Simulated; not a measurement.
# C4Mo8, a composed functional: a self-consistent calculation at fixed positions

Program: an electronic-structure code (development build), plane waves with its own PAW datasets. The cell is strained, with displaced atoms. It was generated, and needn't be a real material.

## Input

Lengths are in Å, energies in eV and positions fractional. Keys for the starting density, mixing and convergence are left out.

```yaml
crystal:
  lattice:
    - [4.930338, 0.005751, 0.052082]
    - [0.007318, 6.143703, 0.023524]
    - [0.057306, 0.020342, 5.474847]
  atoms:
    - { symbol: C, position: [0.987012, 0.38879, 0.285054] }
    - { symbol: C, position: [0.490483, 0.150612, 0.737436] }
    - { symbol: C, position: [0.003006, 0.618258, 0.764338] }
    - { symbol: C, position: [0.543482, 0.878007, 0.259036] }
    - { symbol: Mo, position: [0.247426, 0.141551, 0.074854] }
    - { symbol: Mo, position: [0.29835, 0.415699, 0.58968] }
    - { symbol: Mo, position: [0.736516, 0.368597, 0.911097] }
    - { symbol: Mo, position: [0.724275, 0.149699, 0.442886] }
    - { symbol: Mo, position: [0.73698, 0.903984, 0.909497] }
    - { symbol: Mo, position: [0.726556, 0.621028, 0.445865] }
    - { symbol: Mo, position: [0.224954, 0.624321, 0.07338] }
    - { symbol: Mo, position: [0.236924, 0.902529, 0.560081] }
kpoints:
  mp_grid: { grid: [4, 3, 4], shift: [0.5, 0.0, 0.5] }
magnetization:
  spin_polarized: false
scf:
  occupations: { method: fermi_dirac }
  lower_state_search: "off"
hamiltonian:
  pseudopotentials: { kind: paw }
  xc: { exchange: { pbe: 0.18, rpbe: 0.82 }, correlation: pbe }
basis:
  ecutwfc: 420
```

## Result

- Free energy: -40700.8193 eV per cell, -3391.7349 eV per atom (its zero depends on the PAW datasets)
- Energy extrapolated to zero smearing: -40700.6824 eV per cell
- Valence electrons: 128
- k-points at the start of the run: 24
- Spin: not polarised

Electrons near each atom are the smooth valence density's integral over a sphere (radii in Å: C 1.06, Mo 1.40). The spheres may overlap, only waves up to 11 Å⁻¹ are summed, and the values aren't ionic charges.

| Atom | Electrons |
|---|---|
| C 1 | 3.91 |
| C 2 | 4.28 |
| C 3 | 3.99 |
| C 4 | 3.91 |
| Mo 5 | 12.56 |
| Mo 6 | 12.93 |
| Mo 7 | 12.80 |
| Mo 8 | 13.01 |
| Mo 9 | 12.68 |
| Mo 10 | 12.88 |
| Mo 11 | 12.68 |
| Mo 12 | 12.58 |

Long-wave Fourier components of the smooth valence density, as its integral over the cell times exp(-iG·r), in electrons:

| h k l | d, Å | Re | Im |
|---|---|---|---|
| 0 1 0 | 6.144 | -2.07 | -3.78 |
| 0 0 1 | 5.474 | -2.93 | 4.55 |
| 1 0 0 | 4.929 | -5.64 | 1.26 |
| 0 1 1 | 4.102 | 2.61 | -1.89 |
| 0 1 -1 | 4.072 | 0.39 | -0.91 |
| 1 1 0 | 3.849 | -3.35 | 5.00 |
| 1 -1 0 | 3.841 | -8.00 | -2.58 |
| 1 0 1 | 3.702 | 1.99 | -3.97 |
| 1 0 -1 | 3.625 | 6.98 | -0.28 |
| 1 1 1 | 3.180 | -12.7 | 5.24 |
| 1 -1 1 | 3.161 | 4.16 | 4.87 |
| 1 -1 -1 | 3.127 | -7.04 | 2.01 |
| 1 1 -1 | 3.118 | 4.60 | 0.38 |
| 0 2 0 | 3.072 | 5.16 | -1.36 |

This state isn't known to be the ground state.
